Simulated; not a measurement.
# Bi2Ca4Pd4, a composed functional: a self-consistent calculation at fixed positions

Program: an electronic-structure code (development build), plane waves with its own PAW datasets. The cell is a known structure type with other elements put in, then strained and with its atoms displaced. It was generated, and needn't be a real material.

## Input

Lengths are in Å, energies in eV and positions fractional. Keys for the starting density, mixing and convergence are left out.

```yaml
crystal:
  lattice:
    - [4.904623, 3.006164, -0.002842]
    - [5.065368, -3.272637, -0.051045]
    - [1.37666, -0.095188, -7.56745]
  atoms:
    - { symbol: Bi, position: [0.588021, 0.416357, 0.722113] }
    - { symbol: Bi, position: [0.442586, 0.572721, 0.238284] }
    - { symbol: Ca, position: [0.690257, 0.016743, 0.130101] }
    - { symbol: Ca, position: [0.003206, 0.272159, 0.353565] }
    - { symbol: Ca, position: [0.273648, 0.039778, 0.867179] }
    - { symbol: Ca, position: [0.971172, 0.717855, 0.647182] }
    - { symbol: Pd, position: [0.812192, 0.46867, 0.99103] }
    - { symbol: Pd, position: [0.477483, 0.225366, 0.495532] }
    - { symbol: Pd, position: [0.230326, 0.484837, 0.031468] }
    - { symbol: Pd, position: [0.489632, 0.765974, 0.503237] }
kpoints:
  mp_grid: { grid: [4, 4, 3], shift: [0.0, 0.5, 0.5] }
magnetization:
  spin_polarized: false
scf:
  occupations: { method: fermi_dirac }
  lower_state_search: "off"
hamiltonian:
  pseudopotentials: { kind: paw }
  xc: { exchange: r2scan, correlation: pbe }
basis:
  ecutwfc: 500
```

## Result

- Free energy: -60050.5937 eV per cell, -6005.0594 eV per atom (its zero depends on the PAW datasets)
- Energy extrapolated to zero smearing: -60050.5121 eV per cell
- Valence electrons: 142
- k-points at the start of the run: 24
- Spin: not polarised

Electrons near each atom are the smooth valence density's integral over a sphere (radii in Å: Bi 1.40, Ca 1.40, Pd 1.40). The spheres may overlap, only waves up to 11 Å⁻¹ are summed, and the values aren't ionic charges.

| Atom | Electrons |
|---|---|
| Bi 1 | 13.17 |
| Bi 2 | 13.24 |
| Ca 3 | 8.41 |
| Ca 4 | 8.45 |
| Ca 5 | 8.40 |
| Ca 6 | 8.39 |
| Pd 7 | 17.52 |
| Pd 8 | 17.52 |
| Pd 9 | 17.59 |
| Pd 10 | 17.59 |

Long-wave Fourier components of the smooth valence density, as its integral over the cell times exp(-iG·r), in electrons:

| h k l | d, Å | Re | Im |
|---|---|---|---|
| 0 0 1 | 7.559 | -0.39 | -2.53 |
| 0 1 0 | 5.402 | -35.4 | -8.15 |
| 1 0 0 | 5.168 | -32.6 | -1.43 |
| 1 1 0 | 4.895 | 2.56 | -2.35 |
| 0 1 1 | 4.654 | -22.1 | -2.68 |
| 1 1 1 | 4.503 | -0.57 | -0.54 |
| 1 0 1 | 4.445 | 22.3 | 2.27 |
| 0 1 -1 | 4.175 | -18.9 | -6.66 |
| 1 0 -1 | 4.108 | 29.5 | -1.94 |
| 1 1 -1 | 3.803 | -5.27 | 2.10 |
| 0 0 2 | 3.780 | 29.8 | -8.39 |
| 1 1 2 | 3.299 | 2.49 | -3.35 |
| 0 1 2 | 3.278 | 6.21 | 4.35 |
| 1 0 2 | 3.182 | 0.84 | 1.01 |

This state isn't known to be the ground state.
